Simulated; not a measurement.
# Li2GeTeP6, Hartree-Fock: a self-consistent calculation at fixed positions

Program: an electronic-structure code (development build), plane waves with its own PAW datasets. The cell is a known structure type with other elements put in, then strained and with its atoms displaced. It was generated, and needn't be a real material.

## Input

Lengths are in Å, energies in eV and positions fractional. Keys for the starting density, mixing and convergence are left out.

```yaml
crystal:
  lattice:
    - [3.02072, 4.955085, -0.078475]
    - [-2.786981, 4.820136, -0.169322]
    - [0.008976, -3.39524, 5.496475]
  atoms:
    - { symbol: Li, position: [0.298308, 0.295764, 0.900974] }
    - { symbol: Li, position: [0.033157, 0.022488, 0.089804] }
    - { symbol: Ge, position: [0.506651, 0.500419, 0.522815] }
    - { symbol: Te, position: [0.824885, 0.828445, 0.484034] }
    - { symbol: P, position: [0.875499, 0.620402, 0.72909] }
    - { symbol: P, position: [0.241044, 0.871081, 0.722964] }
    - { symbol: P, position: [0.620843, 0.236698, 0.727755] }
    - { symbol: P, position: [0.104167, 0.454182, 0.269977] }
    - { symbol: P, position: [0.721307, 0.099288, 0.279108] }
    - { symbol: P, position: [0.45062, 0.711423, 0.271384] }
kpoints:
  mp_grid: { grid: [2, 3, 2], shift: [0, 0, 0] }
magnetization:
  spin_polarized: false
scf:
  occupations: { method: gaussian, width: 0.0212 }
hamiltonian:
  pseudopotentials: { kind: paw }
  xc: hf
basis:
  ecutwfc: 420
```

## Result

The hybrid ran on the mesh above. Its free energy and density were then corrected to a 4×4×4 mesh, by adding the change that a PBE run showed between the two meshes.

- Free energy: -16012.1233 eV per cell, -1601.2123 eV per atom (its zero depends on the PAW datasets)
- Valence electrons: 66
- k-points at the start of the run: 8
- Spin: not polarised

Electrons near each atom are the smooth valence density's integral over a sphere (radii in Å: Li 1.40, Ge 1.40, Te 1.40, P 1.39). The spheres may overlap, only waves up to 11 Å⁻¹ are summed, and the values aren't ionic charges.

| Atom | Electrons |
|---|---|
| Li 1 | 3.22 |
| Li 2 | 3.22 |
| Ge 3 | 14.42 |
| Te 4 | 15.53 |
| P 5 | 4.95 |
| P 6 | 5.00 |
| P 7 | 5.02 |
| P 8 | 4.90 |
| P 9 | 4.94 |
| P 10 | 4.89 |

Long-wave Fourier components of the smooth valence density, as its integral over the cell times exp(-iG·r), in electrons:

| h k l | d, Å | Re | Im |
|---|---|---|---|
| 0 0 1 | 5.406 | -24.2 | 0.59 |
| 1 0 0 | 4.864 | -5.43 | 10.4 |
| 1 1 -1 | 4.740 | -5.39 | -10.6 |
| 0 1 0 | 4.608 | -5.21 | 9.91 |
| 1 0 -1 | 4.310 | 6.36 | -10.7 |
| 0 1 -1 | 4.287 | 5.66 | -10.1 |
| 1 1 0 | 4.088 | 5.93 | 10.9 |
| 1 1 -2 | 3.201 | 7.34 | 14.0 |
| 1 0 1 | 3.176 | 7.71 | -13.6 |
| 0 1 1 | 3.040 | 7.38 | -12.3 |
| 1 -1 0 | 2.900 | 17.5 | -0.20 |
| 2 1 -1 | 2.897 | 17.6 | 1.06 |
| 1 2 -1 | 2.780 | 16.9 | 1.20 |
| 0 1 -2 | 2.772 | -3.95 | 4.90 |

This state isn't known to be the ground state.
